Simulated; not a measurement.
# Si4O8, BLYP: a self-consistent calculation at fixed positions

Program: an electronic-structure code (development build), plane waves with its own PAW datasets. The cell matches entry 8104539 of the Crystallography Open Database, at 0.966 times its volume per atom.

## Input

Lengths are in Å, energies in eV and positions fractional. Keys for the starting density, mixing and convergence are left out.

```yaml
crystal:
  lattice:
    - [4.99414115, 0.0, 0.0]
    - [-2.49707057, 4.32505277, 0.0]
    - [0.0, 0.0, 8.17528648]
  atoms:
    - { symbol: Si, position: [0.33333, 0.66667, 0.4378] }
    - { symbol: Si, position: [0.66667, 0.33333, 0.9378] }
    - { symbol: Si, position: [0.33333, 0.66667, 0.0622] }
    - { symbol: Si, position: [0.66667, 0.33333, 0.5622] }
    - { symbol: O, position: [0.33333, 0.66667, 0.25] }
    - { symbol: O, position: [0.66667, 0.33333, 0.75] }
    - { symbol: O, position: [0.0, 0.5, 0.0] }
    - { symbol: O, position: [0.5, 0.0, 0.5] }
    - { symbol: O, position: [0.5, 0.5, 0.0] }
    - { symbol: O, position: [0.0, 0.5, 0.5] }
    - { symbol: O, position: [0.5, 0.0, 0.0] }
    - { symbol: O, position: [0.5, 0.5, 0.5] }
kpoints:
  mp_grid: { grid: [4, 4, 3], shift: [0.0, 0.0, 0.5] }
magnetization:
  spin_polarized: false
scf:
  occupations: { method: fermi_dirac }
  lower_state_search: "off"
hamiltonian:
  pseudopotentials: { kind: paw }
  xc: blyp
basis:
  ecutwfc: 420
```

## Result

- Free energy: -7124.4206 eV per cell, -593.7017 eV per atom (its zero depends on the PAW datasets)
- Energy extrapolated to zero smearing: -7124.4206 eV per cell
- Valence electrons: 64
- k-points at the start of the run: 8
- Spin: not polarised

Electrons near each atom are the smooth valence density's integral over a sphere (radii in Å: Si 1.40, O 0.95). The spheres may overlap, only waves up to 11 Å⁻¹ are summed, and the values aren't ionic charges.

| Atom | Electrons |
|---|---|
| Si 1 | 9.09 |
| Si 2 | 9.09 |
| Si 3 | 9.09 |
| Si 4 | 9.09 |
| O 5 | 6.14 |
| O 6 | 6.14 |
| O 7 | 6.15 |
| O 8 | 6.15 |
| O 9 | 6.15 |
| O 10 | 6.15 |
| O 11 | 6.15 |
| O 12 | 6.15 |

Long-wave Fourier components of the smooth valence density, as its integral over the cell times exp(-iG·r), in electrons:

| h k l | d, Å | Re | Im |
|---|---|---|---|
| 0 1 0 | 4.325 | -19.8 | 0.00 |
| 1 0 0 | 4.325 | -19.8 | 0.00 |
| 1 -1 0 | 4.325 | -19.8 | 0.00 |
| 0 0 2 | 4.088 | 26.0 | 0.00 |
| 0 1 1 | 3.823 | 11.0 | 0.00 |
| 0 1 -1 | 3.823 | -11.0 | 0.00 |
| 1 0 1 | 3.823 | -11.0 | 0.00 |
| 1 0 -1 | 3.823 | 11.0 | 0.00 |
| 1 -1 1 | 3.823 | 11.0 | 0.00 |
| 1 -1 -1 | 3.823 | -11.0 | 0.00 |
| 0 1 2 | 2.971 | -5.78 | 0.00 |
| 0 1 -2 | 2.971 | -5.78 | 0.00 |
| 1 0 2 | 2.971 | -5.78 | 0.00 |
| 1 0 -2 | 2.971 | -5.78 | 0.00 |

This state isn't known to be the ground state.
